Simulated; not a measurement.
# La4, r2SCAN: a self-consistent calculation at fixed positions

Program: an electronic-structure code (development build), plane waves with its own PAW datasets. The cell is a known structure type with other elements put in, at an estimated volume. It was generated, and needn't be a real material.

## Input

Lengths are in Å, energies in eV and positions fractional. Keys for the starting density, mixing and convergence are left out.

```yaml
crystal:
  lattice:
    - [1.824593, 3.160288, 0.0]
    - [-1.824593, 3.160288, 0.0]
    - [0.0, 0.0, 11.72653]
  atoms:
    - { symbol: La, position: [0.0, 0.0, 0.0] }
    - { symbol: La, position: [0.0, 0.0, 0.5] }
    - { symbol: La, position: [0.3333, 0.3334, 0.25] }
    - { symbol: La, position: [0.6666, 0.6667, 0.75] }
kpoints:
  mp_grid: { grid: [6, 6, 2], shift: [0.0, 0.0, 0.0] }
magnetization:
  spin_polarized: false
scf:
  occupations: { method: fermi_dirac }
  lower_state_search: "off"
hamiltonian:
  pseudopotentials: { kind: paw }
  xc: r2scan
basis:
  ecutwfc: 500
```

## Result

- Free energy: -25058.7110 eV per cell, -6264.6777 eV per atom (its zero depends on the PAW datasets)
- Energy extrapolated to zero smearing: -25058.6210 eV per cell
- Valence electrons: 44
- k-points at the start of the run: 26
- Spin: not polarised

Electrons near each atom are the smooth valence density's integral over a sphere (radii in Å: La 1.40). The spheres may overlap, only waves up to 11 Å⁻¹ are summed, and the values aren't ionic charges.

| Atom | Electrons |
|---|---|
| La 1 | 8.32 |
| La 2 | 8.32 |
| La 3 | 8.32 |
| La 4 | 8.32 |

Long-wave Fourier components of the smooth valence density, as its integral over the cell times exp(-iG·r), in electrons:

| h k l | d, Å | Re | Im |
|---|---|---|---|
| 1 1 0 | 3.160 | 4.28 | 0.00 |
| 0 1 0 | 3.160 | 4.28 | 0.00 |
| 1 0 0 | 3.160 | 4.28 | 0.00 |
| 1 1 1 | 3.051 | 6.98 | 0.00 |
| 1 1 -1 | 3.051 | -6.98 | 0.00 |
| 0 1 1 | 3.051 | -6.98 | 0.00 |
| 0 1 -1 | 3.051 | 6.98 | 0.00 |
| 1 0 1 | 3.051 | -6.98 | 0.00 |
| 1 0 -1 | 3.051 | 6.98 | 0.00 |
| 0 0 4 | 2.932 | 15.1 | 0.00 |
| 1 1 2 | 2.782 | 10.2 | 0.00 |
| 1 1 -2 | 2.782 | 10.2 | 0.00 |
| 0 1 2 | 2.782 | 10.2 | 0.00 |
| 0 1 -2 | 2.782 | 10.2 | 0.00 |

This state isn't known to be the ground state.
